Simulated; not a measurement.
# Ba2LaNbO6, r2SCAN: a self-consistent calculation at fixed positions

Program: an electronic-structure code (development build), plane waves with its own PAW datasets. The cell is strained, with displaced atoms. It was generated, and needn't be a real material.

## Input

Lengths are in Å, energies in eV and positions fractional. Keys for the starting density, mixing and convergence are left out.

```yaml
crystal:
  lattice:
    - [1.623064, 2.981862, 4.866571]
    - [1.767086, -3.044123, 4.853785]
    - [3.416227, -0.093393, -4.869384]
  atoms:
    - { symbol: Ba, position: [0.256789, 0.230963, 0.758962] }
    - { symbol: Ba, position: [0.742481, 0.752025, 0.232203] }
    - { symbol: La, position: [0.993371, 0.981679, 0.004644] }
    - { symbol: Nb, position: [0.503829, 0.505151, 0.509583] }
    - { symbol: O, position: [0.289837, 0.287739, 0.388805] }
    - { symbol: O, position: [0.70935, 0.730745, 0.65498] }
    - { symbol: O, position: [0.287538, 0.74899, 0.720085] }
    - { symbol: O, position: [0.249984, 0.719772, 0.2563] }
    - { symbol: O, position: [0.721361, 0.252483, 0.267481] }
    - { symbol: O, position: [0.735584, 0.274861, 0.71583] }
kpoints:
  mp_grid: { grid: [4, 4, 4], shift: [0.5, 0.5, 0.5] }
magnetization:
  spin_polarized: false
scf:
  occupations: { method: fermi_dirac }
  lower_state_search: "off"
hamiltonian:
  pseudopotentials: { kind: paw }
  xc: r2scan
basis:
  ecutwfc: 500
```

## Result

- Free energy: -26183.3983 eV per cell, -2618.3398 eV per atom (its zero depends on the PAW datasets)
- Energy extrapolated to zero smearing: -26183.3983 eV per cell
- Valence electrons: 80
- k-points at the start of the run: 32
- Spin: not polarised

Electrons near each atom are the smooth valence density's integral over a sphere (radii in Å: Ba 1.40, La 1.40, Nb 1.40, O 0.95). The spheres may overlap, only waves up to 11 Å⁻¹ are summed, and the values aren't ionic charges.

| Atom | Electrons |
|---|---|
| Ba 1 | 7.41 |
| Ba 2 | 7.37 |
| La 3 | 8.50 |
| Nb 4 | 13.03 |
| O 5 | 5.80 |
| O 6 | 5.86 |
| O 7 | 5.83 |
| O 8 | 5.84 |
| O 9 | 5.78 |
| O 10 | 5.84 |

Long-wave Fourier components of the smooth valence density, as the integral over the cell of the density times exp(-iG·r), in electrons:

| h k l | d, Å | Re | Im |
|---|---|---|---|
| 0 1 0 | 4.973 | -5.63 | 1.19 |
| 1 1 -1 | 4.863 | -7.11 | 1.87 |
| 0 0 1 | 4.825 | -11.8 | 1.21 |
| 1 0 0 | 4.801 | -8.53 | 0.51 |
| 1 0 -1 | 4.299 | 14.2 | 2.65 |
| 1 1 0 | 4.177 | 15.4 | 0.73 |
| 0 1 -1 | 4.166 | 13.6 | 1.85 |
| 0 1 1 | 3.027 | 12.2 | 2.05 |
| 1 -1 0 | 3.010 | 8.77 | -0.08 |
| 1 2 -1 | 2.997 | 8.43 | 0.77 |
| 1 1 -2 | 2.973 | 5.18 | 4.20 |
| 2 1 -1 | 2.965 | 9.27 | 1.15 |
| 1 0 1 | 2.904 | 11.9 | -0.72 |
| 1 -1 -1 | 2.610 | -5.38 | -1.70 |

This state isn't known to be the ground state.
